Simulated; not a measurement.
# Ce4Pd4Sn4, a composed functional: a self-consistent calculation at fixed positions

Program: an electronic-structure code (development build), plane waves with its own PAW datasets. The cell is strained, with displaced atoms. It was generated, and needn't be a real material.

## Input

Lengths are in Å, energies in eV and positions fractional. Keys for the starting density, mixing and convergence are left out.

```yaml
crystal:
  lattice:
    - [7.425613, -0.011197, -0.02068]
    - [-0.011835, 7.858444, 0.008603]
    - [-0.012911, 0.005082, 4.596106]
  atoms:
    - { symbol: Ce, position: [0.480048, 0.20959, 0.719267] }
    - { symbol: Ce, position: [0.502703, 0.8003, 0.260336] }
    - { symbol: Ce, position: [0.993933, 0.686759, 0.220373] }
    - { symbol: Ce, position: [0.979992, 0.273349, 0.78575] }
    - { symbol: Pd, position: [0.681646, 0.598805, 0.734512] }
    - { symbol: Pd, position: [0.281743, 0.408753, 0.232779] }
    - { symbol: Pd, position: [0.793944, 0.065089, 0.282919] }
    - { symbol: Pd, position: [0.241038, 0.919463, 0.733897] }
    - { symbol: Sn, position: [0.812535, 0.948438, 0.732752] }
    - { symbol: Sn, position: [0.176615, 0.066591, 0.211954] }
    - { symbol: Sn, position: [0.687103, 0.400005, 0.246548] }
    - { symbol: Sn, position: [0.30185, 0.576225, 0.744608] }
kpoints:
  mp_grid: { grid: [3, 3, 4], shift: [0.0, 0.0, 0.5] }
magnetization:
  spin_polarized: false
scf:
  occupations: { method: fermi_dirac }
  lower_state_search: standard
hamiltonian:
  pseudopotentials: { kind: paw }
  xc: { exchange: r2scan, correlation: pbe }
basis:
  ecutwfc: 500
```

## Result

- Free energy: -78458.1687 eV per cell, -6538.1807 eV per atom (its zero depends on the PAW datasets)
- Energy extrapolated to zero smearing: -78457.8873 eV per cell
- Valence electrons: 176
- k-points at the start of the run: 18
- Spin: not polarised

Electrons near each atom are the smooth valence density's integral over a sphere (radii in Å: Ce 1.40, Pd 1.40, Sn 1.40). The spheres may overlap, only waves up to 11 Å⁻¹ are summed, and the values aren't ionic charges.

| Atom | Electrons |
|---|---|
| Ce 1 | 9.35 |
| Ce 2 | 9.31 |
| Ce 3 | 9.26 |
| Ce 4 | 9.38 |
| Pd 5 | 17.36 |
| Pd 6 | 17.44 |
| Pd 7 | 17.69 |
| Pd 8 | 17.49 |
| Sn 9 | 12.70 |
| Sn 10 | 12.55 |
| Sn 11 | 12.47 |
| Sn 12 | 12.50 |

Long-wave Fourier components of the smooth valence density, as its integral over the cell times exp(-iG·r), in electrons:

| h k l | d, Å | Re | Im |
|---|---|---|---|
| 0 1 0 | 7.858 | 4.71 | -1.50 |
| 1 0 0 | 7.426 | -3.24 | -1.19 |
| 1 -1 0 | 5.405 | 18.8 | 6.31 |
| 1 1 0 | 5.389 | 19.3 | -0.91 |
| 0 0 1 | 4.596 | -1.97 | 0.35 |
| 0 1 1 | 3.971 | -24.5 | -1.37 |
| 0 1 -1 | 3.964 | 16.7 | -3.20 |
| 0 2 0 | 3.929 | 28.6 | -1.01 |
| 1 0 -1 | 3.918 | 2.56 | -0.52 |
| 1 0 1 | 3.898 | 6.35 | -12.0 |
| 2 0 0 | 3.713 | -49.0 | 2.05 |
| 1 -1 -1 | 3.511 | -8.21 | -1.09 |
| 1 1 -1 | 3.501 | -18.9 | -5.10 |
| 1 1 1 | 3.493 | 13.6 | -0.77 |

This state isn't known to be the ground state.
